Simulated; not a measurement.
# Fe2C2O6, a composed functional: a self-consistent calculation at fixed positions

Program: an electronic-structure code (development build), plane waves with its own PAW datasets. The cell matches entry 9015534 of the Crystallography Open Database, at 1.000 times its volume per atom.

## Input

Lengths are in Å, energies in eV and positions fractional. Keys for the starting density, mixing and convergence are left out.

```yaml
crystal:
  lattice:
    - [2.34666884, 1.35484881, 5.14260428]
    - [-2.34666884, 1.35484881, 5.14260428]
    - [0.0, -2.70969761, 5.14260428]
  atoms:
    - { symbol: Fe, position: [0.0, 0.0, 0.0] }
    - { symbol: Fe, position: [0.5, 0.5, 0.5] }
    - { symbol: C, position: [0.25, 0.25, 0.25] }
    - { symbol: C, position: [0.75, 0.75, 0.75] }
    - { symbol: O, position: [0.5245, 0.9755, 0.25] }
    - { symbol: O, position: [0.25, 0.5245, 0.9755] }
    - { symbol: O, position: [0.9755, 0.25, 0.5245] }
    - { symbol: O, position: [0.4755, 0.0245, 0.75] }
    - { symbol: O, position: [0.75, 0.4755, 0.0245] }
    - { symbol: O, position: [0.0245, 0.75, 0.4755] }
kpoints:
  mp_grid: { grid: [5, 5, 5], shift: [0.0, 0.0, 0.0] }
magnetization:
  spin_polarized: false
scf:
  occupations: { method: fermi_dirac }
  lower_state_search: "off"
hamiltonian:
  pseudopotentials: { kind: paw }
  xc: { exchange: r2scan, correlation: pbe }
basis:
  ecutwfc: 500
```

## Result

- Free energy: -12881.8901 eV per cell, -1288.1890 eV per atom (its zero depends on the PAW datasets)
- Energy extrapolated to zero smearing: -12881.8900 eV per cell
- Valence electrons: 76
- k-points at the start of the run: 19
- Spin: not polarised

Electrons near each atom are the smooth valence density's integral over a sphere (radii in Å: Fe 1.40, C 1.06, O 0.95). The spheres may overlap, only waves up to 11 Å⁻¹ are summed, and the values aren't ionic charges.

| Atom | Electrons |
|---|---|
| Fe 1 | 15.36 |
| Fe 2 | 15.36 |
| C 3 | 5.91 |
| C 4 | 5.91 |
| O 5 | 5.99 |
| O 6 | 5.99 |
| O 7 | 5.99 |
| O 8 | 5.99 |
| O 9 | 5.99 |
| O 10 | 5.99 |

Long-wave Fourier components of the smooth valence density, as its integral over the cell times exp(-iG·r), in electrons:

| h k l | d, Å | Re | Im |
|---|---|---|---|
| 0 1 1 | 3.596 | 13.3 | 0.00 |
| 1 0 1 | 3.596 | 13.3 | 0.00 |
| 1 1 0 | 3.596 | 13.3 | 0.00 |
| 1 1 2 | 2.798 | 31.3 | 0.00 |
| 1 2 1 | 2.798 | 31.3 | 0.00 |
| 2 1 1 | 2.798 | 31.3 | 0.00 |
| 2 2 2 | 2.571 | -6.52 | 0.00 |
| 1 -1 0 | 2.347 | 12.9 | 0.00 |
| 0 1 -1 | 2.347 | 12.9 | 0.00 |
| 1 0 -1 | 2.347 | 12.9 | 0.00 |
| 0 1 2 | 2.135 | -15.0 | 0.00 |
| 0 2 1 | 2.135 | 15.0 | 0.00 |
| 1 0 2 | 2.135 | 15.0 | 0.00 |
| 2 0 1 | 2.135 | -15.0 | 0.00 |

This state isn't known to be the ground state.
